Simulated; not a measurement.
# Ti2Fe4O8, a composed functional: a self-consistent calculation at fixed positions

Program: an electronic-structure code (development build), plane waves with its own PAW datasets. The cell is a known structure type with other elements put in, at an estimated volume. It was generated, and needn't be a real material.

## Input

Lengths are in Å, energies in eV and positions fractional. Keys for the starting density, mixing and convergence are left out.

```yaml
crystal:
  lattice:
    - [0.0, 3.92774543, 3.92774543]
    - [3.92774543, 0.0, 3.92774543]
    - [3.92774543, 3.92774543, 0.0]
  atoms:
    - { symbol: Ti, position: [0.125, 0.125, 0.125] }
    - { symbol: Ti, position: [0.875, 0.875, 0.875] }
    - { symbol: Fe, position: [0.5, 0.5, 0.5] }
    - { symbol: Fe, position: [0.0, 0.5, 0.5] }
    - { symbol: Fe, position: [0.5, 0.5, 0.0] }
    - { symbol: Fe, position: [0.5, 0.0, 0.5] }
    - { symbol: O, position: [0.2642, 0.2642, 0.2642] }
    - { symbol: O, position: [0.2926, 0.7358, 0.7358] }
    - { symbol: O, position: [0.2642, 0.2642, 0.7074] }
    - { symbol: O, position: [0.7358, 0.2926, 0.7358] }
    - { symbol: O, position: [0.7074, 0.2642, 0.2642] }
    - { symbol: O, position: [0.7358, 0.7358, 0.7358] }
    - { symbol: O, position: [0.2642, 0.7074, 0.2642] }
    - { symbol: O, position: [0.7358, 0.7358, 0.2926] }
kpoints:
  mp_grid: { grid: [4, 4, 4], shift: [0.0, 0.0, 0.0] }
magnetization:
  spin_polarized: false
scf:
  occupations: { method: fermi_dirac }
  lower_state_search: "off"
hamiltonian:
  pseudopotentials: { kind: paw }
  xc: { exchange: { rpw86: 0.6, b88: 0.4 }, correlation: lyp }
basis:
  ecutwfc: 420
```

## Result

- Free energy: -27604.2331 eV per cell, -1971.7309 eV per atom (its zero depends on the PAW datasets)
- Energy extrapolated to zero smearing: -27604.1259 eV per cell
- Valence electrons: 136
- k-points at the start of the run: 8
- Spin: not polarised

Electrons near each atom are the smooth valence density's integral over a sphere (radii in Å: Ti 1.40, Fe 1.40, O 0.95). The spheres may overlap, only waves up to 11 Å⁻¹ are summed, and the values aren't ionic charges.

| Atom | Electrons |
|---|---|
| Ti 1 | 12.00 |
| Ti 2 | 12.00 |
| Fe 3 | 17.79 |
| Fe 4 | 17.79 |
| Fe 5 | 17.79 |
| Fe 6 | 17.79 |
| O 7 | 5.93 |
| O 8 | 5.93 |
| O 9 | 5.93 |
| O 10 | 5.93 |
| O 11 | 5.93 |
| O 12 | 5.93 |
| O 13 | 5.93 |
| O 14 | 5.93 |

Long-wave Fourier components of the smooth valence density, as its integral over the cell times exp(-iG·r), in electrons:

| h k l | d, Å | Re | Im |
|---|---|---|---|
| 0 1 0 | 4.535 | -19.7 | 0.00 |
| 1 0 0 | 4.535 | -19.7 | 0.00 |
| 1 1 1 | 4.535 | 19.7 | 0.00 |
| 0 0 1 | 4.535 | -19.7 | 0.00 |
| 1 -1 0 | 2.777 | 14.7 | 0.00 |
| 1 2 1 | 2.777 | -14.7 | 0.00 |
| 2 1 1 | 2.777 | -14.7 | 0.00 |
| 0 1 -1 | 2.777 | 14.7 | 0.00 |
| 1 0 -1 | 2.777 | 14.7 | 0.00 |
| 1 1 2 | 2.777 | -14.7 | 0.00 |
| 0 2 1 | 2.369 | -26.8 | 0.00 |
| 1 1 -1 | 2.369 | 26.8 | 0.00 |
| 1 2 0 | 2.369 | -26.8 | 0.00 |
| 1 2 2 | 2.369 | -26.8 | 0.00 |

This state isn't known to be the ground state.
